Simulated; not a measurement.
# Sn6Lu6Ir4, PBE: a self-consistent calculation at fixed positions

Program: an electronic-structure code (development build), plane waves with its own PAW datasets. The cell is a known structure type with other elements put in, then strained and with its atoms displaced. It was generated, and needn't be a real material.

## Input

Lengths are in Å, energies in eV and positions fractional. Keys for the starting density, mixing and convergence are left out.

```yaml
crystal:
  lattice:
    - [4.455735, 0.010971, 0.053673]
    - [2.21476, -5.193788, 0.133515]
    - [-0.176044, 0.292871, -14.955889]
  atoms:
    - { symbol: Sn, position: [0.836389, 0.308441, 0.747285] }
    - { symbol: Sn, position: [0.126599, 0.694816, 0.252142] }
    - { symbol: Lu, position: [0.390342, 0.188236, 0.885865] }
    - { symbol: Lu, position: [0.598922, 0.821113, 0.391867] }
    - { symbol: Lu, position: [0.590385, 0.843009, 0.103875] }
    - { symbol: Lu, position: [0.410328, 0.161209, 0.614801] }
    - { symbol: Ir, position: [0.697143, 0.583078, 0.894285] }
    - { symbol: Ir, position: [0.330107, 0.378369, 0.407322] }
    - { symbol: Ir, position: [0.312098, 0.412257, 0.090462] }
    - { symbol: Ir, position: [0.730972, 0.588837, 0.594518] }
    - { symbol: Sn, position: [0.110628, 0.762851, 0.970472] }
    - { symbol: Sn, position: [0.882542, 0.260208, 0.471773] }
    - { symbol: Sn, position: [0.871142, 0.238351, 0.035165] }
    - { symbol: Sn, position: [0.10607, 0.743938, 0.542215] }
    - { symbol: Lu, position: [0.138548, 0.713545, 0.74458] }
    - { symbol: Lu, position: [0.856331, 0.258896, 0.253237] }
kpoints:
  mp_grid: { grid: [5, 4, 2], shift: [0.5, 0.5, 0.0] }
magnetization:
  spin_polarized: false
scf:
  occupations: { method: fermi_dirac }
  lower_state_search: "off"
hamiltonian:
  pseudopotentials: { kind: paw }
  xc: pbe
basis:
  ecutwfc: 420
```

## Result

- Free energy: -172289.6554 eV per cell, -10768.1035 eV per atom (its zero depends on the PAW datasets)
- Energy extrapolated to zero smearing: -172289.5272 eV per cell
- Valence electrons: 302
- k-points at the start of the run: 20
- Spin: not polarised

Electrons near each atom are the smooth valence density's integral over a sphere (radii in Å: Sn 1.40, Lu 1.40, Ir 1.40). The spheres may overlap, only waves up to 11 Å⁻¹ are summed, and the values aren't ionic charges.

| Atom | Electrons |
|---|---|
| Sn 1 | 12.60 |
| Sn 2 | 12.47 |
| Lu 3 | 22.85 |
| Lu 4 | 22.85 |
| Lu 5 | 22.88 |
| Lu 6 | 22.89 |
| Ir 7 | 16.07 |
| Ir 8 | 16.12 |
| Ir 9 | 16.16 |
| Ir 10 | 16.32 |
| Sn 11 | 12.66 |
| Sn 12 | 12.77 |
| Sn 13 | 12.71 |
| Sn 14 | 12.75 |
| Lu 15 | 22.82 |
| Lu 16 | 22.77 |

Long-wave Fourier components of the smooth valence density, as its integral over the cell times exp(-iG·r), in electrons:

| h k l | d, Å | Re | Im |
|---|---|---|---|
| 0 0 1 | 14.944 | -1.71 | 4.16 |
| 0 0 2 | 7.472 | 13.6 | -2.43 |
| 0 1 0 | 5.196 | -19.4 | -3.93 |
| 0 0 3 | 4.981 | 4.96 | -3.05 |
| 0 1 -1 | 4.970 | 1.80 | 5.38 |
| 0 1 1 | 4.848 | 1.26 | -6.95 |
| 0 1 -2 | 4.349 | 1.13 | 5.52 |
| 0 1 2 | 4.188 | 9.90 | -3.10 |
| 1 0 0 | 4.103 | -13.9 | 3.99 |
| 1 1 0 | 4.086 | -19.5 | 6.28 |
| 1 1 -1 | 3.980 | 18.2 | 6.17 |
| 1 0 -1 | 3.963 | -24.8 | -4.39 |
| 1 0 1 | 3.950 | 20.6 | -2.34 |
| 1 1 1 | 3.904 | -8.85 | -1.91 |

This state isn't known to be the ground state.
